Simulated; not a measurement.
# AgO2Fe, r2SCAN +U: a self-consistent calculation at fixed positions

Program: an electronic-structure code (development build), plane waves with its own PAW datasets. The cell is strained, with displaced atoms. It was generated, and needn't be a real material.

## Input

Lengths are in Å, energies in eV and positions fractional. Keys for the starting density, mixing and convergence are left out.

```yaml
crystal:
  lattice:
    - [2.960346, 0.001111, 0.033323]
    - [-1.479211, 2.574131, -0.017252]
    - [-1.411908, 0.856279, 5.978826]
  atoms:
    - { symbol: Ag, position: [0.977975, 0.983474, 0.982551] }
    - { symbol: O, position: [0.112981, 0.894119, 0.333824] }
    - { symbol: O, position: [0.872522, 0.095079, 0.665576] }
    - { symbol: Fe, position: [0.516408, 0.513463, 0.490453] }
kpoints:
  mp_grid: { grid: [7, 7, 3], shift: [0.5, 0.5, 0.0] }
magnetization:
  spin_polarized: true
scf:
  occupations: { method: gaussian, width: 0.0377 }
hamiltonian:
  pseudopotentials: { kind: paw }
  xc: r2scan
  hubbard:
    projectors: all-electron-ortho-atomic
    sites: [{ species: Fe, l: d, u_eff: 1.21 }]
basis:
  ecutwfc: 500
```

## Result

- Free energy: -13225.3899 eV per cell, -3306.3475 eV per atom (its zero depends on the PAW datasets)
- Energy extrapolated to zero smearing: -13225.3899 eV per cell
- Valence electrons: 47
- k-points at the start of the run: 74
- Spin: collinear
- Total spin moment of the cell: about 5.0 μB

Electrons near each atom are the smooth valence density's integral over a sphere (radii in Å: Ag 1.40, O 0.95, Fe 1.40). The spheres may overlap, only waves up to 11 Å⁻¹ are summed, and the values aren't ionic charges. The spin moments are the program's own, from other spheres that don't overlap.

| Atom | Electrons | Spin moment, μB |
|---|---|---|
| Ag 1 | 18.37 | 0.04 |
| O 2 | 5.82 | 0.32 |
| O 3 | 5.85 | 0.30 |
| Fe 4 | 16.14 | 3.86 |

Eigenvalues of the Hubbard occupation matrices (spin up; spin down):

- Fe 4 3d: 0.99 0.99 1.00 1.00 1.00; 0.09 0.10 0.10 0.27 0.28

Long-wave Fourier components of the smooth valence density, as the integral over the cell of the density times exp(-iG·r), in electrons:

| h k l | d, Å | Re | Im |
|---|---|---|---|
| 0 0 1 | 5.995 | -3.11 | 0.99 |
| 0 0 2 | 2.997 | 19.1 | 4.07 |
| 0 1 0 | 2.549 | 7.31 | 2.22 |
| 1 0 0 | 2.548 | 6.65 | 2.82 |
| 1 -1 -1 | 2.533 | 6.87 | 0.03 |
| 1 -1 0 | 2.480 | 22.1 | 0.20 |
| 0 1 1 | 2.475 | 21.2 | 2.04 |
| 1 0 -1 | 2.456 | 22.1 | -1.21 |
| 1 0 1 | 2.248 | 11.9 | 1.65 |
| 0 1 -1 | 2.235 | 12.3 | -1.59 |
| 1 -1 -2 | 2.209 | 11.8 | -3.06 |
| 1 -1 1 | 2.108 | -6.02 | 0.84 |
| 0 1 2 | 2.093 | -6.15 | 2.30 |
| 1 0 -2 | 2.071 | -5.75 | 0.94 |

This state isn't known to be the ground state.
